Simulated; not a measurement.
# Zn2AgAu, PBE: a self-consistent calculation at fixed positions

Program: an electronic-structure code (development build), plane waves with its own PAW datasets. The cell is strained, with displaced atoms. It was generated, and needn't be a real material.

## Input

Lengths are in Å, energies in eV and positions fractional. Keys for the starting density, mixing and convergence are left out.

```yaml
crystal:
  lattice:
    - [-0.00266, 3.149861, 3.168265]
    - [3.158839, 0.012974, 3.152631]
    - [3.174587, 3.149975, -0.002774]
  atoms:
    - { symbol: Zn, position: [0.253364, 0.144863, 0.302982] }
    - { symbol: Zn, position: [0.698021, 0.780028, 0.822244] }
    - { symbol: Ag, position: [0.997081, 0.997645, 0.996084] }
    - { symbol: Au, position: [0.477806, 0.464524, 0.577678] }
kpoints:
  mp_grid: { grid: [5, 5, 5], shift: [0.5, 0.0, 0.5] }
magnetization:
  spin_polarized: false
scf:
  occupations: { method: fermi_dirac }
  lower_state_search: "off"
hamiltonian:
  pseudopotentials: { kind: paw }
  xc: pbe
basis:
  ecutwfc: 420
```

## Result

- Free energy: -27378.0440 eV per cell, -6844.5110 eV per atom (its zero depends on the PAW datasets)
- Energy extrapolated to zero smearing: -27378.0273 eV per cell
- Valence electrons: 62
- k-points at the start of the run: 63
- Spin: not polarised

Electrons near each atom are the smooth valence density's integral over a sphere (radii in Å: Zn 1.40, Ag 1.40, Au 1.40). The spheres may overlap, only waves up to 11 Å⁻¹ are summed, and the values aren't ionic charges.

| Atom | Electrons |
|---|---|
| Zn 1 | 11.43 |
| Zn 2 | 11.42 |
| Ag 3 | 18.24 |
| Au 4 | 17.96 |

Long-wave Fourier components of the smooth valence density, as its integral over the cell times exp(-iG·r), in electrons:

| h k l | d, Å | Re | Im |
|---|---|---|---|
| 0 0 1 | 3.653 | 3.30 | 6.30 |
| 1 0 0 | 3.653 | -2.37 | -2.12 |
| 1 1 1 | 3.649 | -4.92 | 2.56 |
| 0 1 0 | 3.629 | 8.44 | -0.99 |
| 0 1 1 | 3.168 | 9.80 | -0.28 |
| 1 1 0 | 3.162 | 9.01 | -1.61 |
| 1 0 1 | 3.143 | 7.81 | 0.50 |
| 1 0 -1 | 2.244 | 28.0 | 11.9 |
| 1 1 2 | 2.236 | 28.3 | -9.02 |
| 2 1 1 | 2.234 | 31.5 | 2.87 |
| 1 2 1 | 2.231 | 27.8 | 3.85 |
| 1 -1 0 | 2.227 | 29.2 | -1.61 |
| 0 1 -1 | 2.225 | 26.2 | 12.9 |
| 0 1 2 | 1.913 | -2.37 | 8.29 |

This state isn't known to be the ground state.
